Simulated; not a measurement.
# Gd10Zn2, r2SCAN: a self-consistent calculation at fixed positions

Program: an electronic-structure code (development build), plane waves with its own PAW datasets. The system is an isolated atom, molecule or cluster in a periodic box.

## Input

Lengths are in Å, energies in eV and positions fractional. Keys for the starting density, mixing and convergence are left out.

```yaml
crystal:
  lattice:
    - [13.175039, 0.0, 0.0]
    - [0.0, 14.480075, 0.0]
    - [0.0, 0.0, 13.55581]
  atoms:
    - { symbol: Gd, position: [0.419612072, 0.426929436, 0.528272273] }
    - { symbol: Gd, position: [0.570063133, 0.388370743, 0.738968335] }
    - { symbol: Gd, position: [0.277888222, 0.584790949, 0.670748821] }
    - { symbol: Gd, position: [0.268575714, 0.252642251, 0.596061005] }
    - { symbol: Gd, position: [0.587813033, 0.600766138, 0.468297096] }
    - { symbol: Gd, position: [0.572178838, 0.275652413, 0.409935347] }
    - { symbol: Gd, position: [0.286875516, 0.459400941, 0.31918551] }
    - { symbol: Zn, position: [0.497457957, 0.244369977, 0.607871445] }
    - { symbol: Gd, position: [0.445248133, 0.755630023, 0.59726662] }
    - { symbol: Gd, position: [0.450784395, 0.640731477, 0.261031665] }
    - { symbol: Gd, position: [0.731424286, 0.441001818, 0.341569462] }
    - { symbol: Zn, position: [0.341970204, 0.398784351, 0.736062474] }
kpoints:
  mp_grid: { grid: [1, 1, 1], shift: [0.0, 0.0, 0.0] }
magnetization:
  spin_polarized: false
scf:
  occupations: { method: fermi_dirac }
hamiltonian:
  pseudopotentials: { kind: paw }
  xc: r2scan
basis:
  ecutwfc: 500
```

## Result

- Free energy: -100017.9691 eV per cell, -8334.8308 eV per atom (its zero depends on the PAW datasets)
- Energy extrapolated to zero smearing: -100017.5419 eV per cell
- Valence electrons: 204
- k-points at the start of the run: 1
- Spin: not polarised

Electrons near each atom are the smooth valence density's integral over a sphere (radii in Å: Gd 1.40, Zn 1.40). The spheres may overlap, only waves up to 11 Å⁻¹ are summed, and the values aren't ionic charges.

| Atom | Electrons |
|---|---|
| Gd 1 | 15.90 |
| Gd 2 | 15.79 |
| Gd 3 | 15.79 |
| Gd 4 | 15.79 |
| Gd 5 | 15.83 |
| Gd 6 | 15.81 |
| Gd 7 | 15.77 |
| Zn 8 | 11.16 |
| Gd 9 | 15.79 |
| Gd 10 | 15.78 |
| Gd 11 | 15.79 |
| Zn 12 | 11.13 |

Long-wave Fourier components of the smooth valence density, as its integral over the cell times exp(-iG·r), in electrons:

| h k l | d, Å | Re | Im |
|---|---|---|---|
| 0 1 0 | 14.480 | -114 | -33.1 |
| 0 0 1 | 13.556 | -115 | 14.2 |
| 1 0 0 | 13.175 | -124 | -39.5 |
| 0 1 1 | 9.896 | 71.0 | 27.9 |
| 0 1 -1 | 9.896 | 39.2 | 16.6 |
| 1 1 0 | 9.745 | 61.8 | 31.6 |
| 1 -1 0 | 9.745 | 61.3 | 7.19 |
| 1 0 1 | 9.448 | 103 | 5.90 |
| 1 0 -1 | 9.448 | 40.7 | 30.1 |
| 1 1 1 | 7.913 | -55.2 | -20.0 |
| 1 1 -1 | 7.913 | 5.50 | -6.52 |
| 1 -1 1 | 7.913 | -33.1 | 14.3 |
| 1 -1 -1 | 7.913 | -39.8 | -6.79 |
| 0 2 0 | 7.240 | -7.19 | 18.9 |

This state isn't known to be the ground state.
